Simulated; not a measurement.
# Ce4Pd4Pb2, r2SCAN: a self-consistent calculation at fixed positions

Program: an electronic-structure code (development build), plane waves with its own PAW datasets. The cell matches entry 1532871 of the Crystallography Open Database, at 1.038 times its volume per atom.

## Input

Lengths are in Å, energies in eV and positions fractional. Keys for the starting density, mixing and convergence are left out.

```yaml
crystal:
  lattice:
    - [8.009303, 0.0, 0.0]
    - [0.0, 8.009303, 0.0]
    - [0.0, 0.0, 3.914649]
  atoms:
    - { symbol: Ce, position: [0.1773, 0.6773, 0.5] }
    - { symbol: Ce, position: [0.3227, 0.1773, 0.5] }
    - { symbol: Ce, position: [0.8227, 0.3227, 0.5] }
    - { symbol: Ce, position: [0.6773, 0.8227, 0.5] }
    - { symbol: Pd, position: [0.376, 0.876, 0.0] }
    - { symbol: Pd, position: [0.124, 0.376, 0.0] }
    - { symbol: Pd, position: [0.624, 0.124, 0.0] }
    - { symbol: Pd, position: [0.876, 0.624, 0.0] }
    - { symbol: Pb, position: [0.0, 0.0, 0.0] }
    - { symbol: Pb, position: [0.5, 0.5, 0.0] }
kpoints:
  mp_grid: { grid: [3, 3, 5], shift: [0.0, 0.0, 0.5] }
magnetization:
  spin_polarized: false
scf:
  occupations: { method: fermi_dirac }
  lower_state_search: standard
hamiltonian:
  pseudopotentials: { kind: paw }
  xc: r2scan
basis:
  ecutwfc: 500
```

## Result

- Free energy: -78151.1677 eV per cell, -7815.1168 eV per atom (its zero depends on the PAW datasets)
- Energy extrapolated to zero smearing: -78150.7587 eV per cell
- Valence electrons: 148
- k-points at the start of the run: 9
- Spin: not polarised

Electrons near each atom are the smooth valence density's integral over a sphere (radii in Å: Ce 1.40, Pd 1.40, Pb 1.40). The spheres may overlap, only waves up to 11 Å⁻¹ are summed, and the values aren't ionic charges.

| Atom | Electrons |
|---|---|
| Ce 1 | 9.26 |
| Ce 2 | 9.26 |
| Ce 3 | 9.26 |
| Ce 4 | 9.26 |
| Pd 5 | 17.34 |
| Pd 6 | 17.34 |
| Pd 7 | 17.34 |
| Pd 8 | 17.34 |
| Pb 9 | 12.08 |
| Pb 10 | 12.08 |

Long-wave Fourier components of the smooth valence density, as its integral over the cell times exp(-iG·r), in electrons:

| h k l | d, Å | Re | Im |
|---|---|---|---|
| 1 1 0 | 5.663 | -16.0 | 0.00 |
| 1 -1 0 | 5.663 | -16.0 | 0.00 |
| 0 2 0 | 4.005 | 3.64 | 0.00 |
| 2 0 0 | 4.005 | 3.64 | 0.00 |
| 0 0 1 | 3.915 | 48.5 | 0.00 |
| 1 2 0 | 3.582 | 20.5 | 0.00 |
| 1 -2 0 | 3.582 | -20.5 | 0.00 |
| 2 1 0 | 3.582 | -20.5 | 0.00 |
| 2 -1 0 | 3.582 | 20.5 | 0.00 |
| 1 1 1 | 3.220 | -4.89 | 0.00 |
| 1 1 -1 | 3.220 | -4.89 | 0.00 |
| 1 -1 1 | 3.220 | -4.89 | 0.00 |
| 1 -1 -1 | 3.220 | -4.89 | 0.00 |
| 2 2 0 | 2.832 | 20.2 | 0.00 |

This state isn't known to be the ground state.
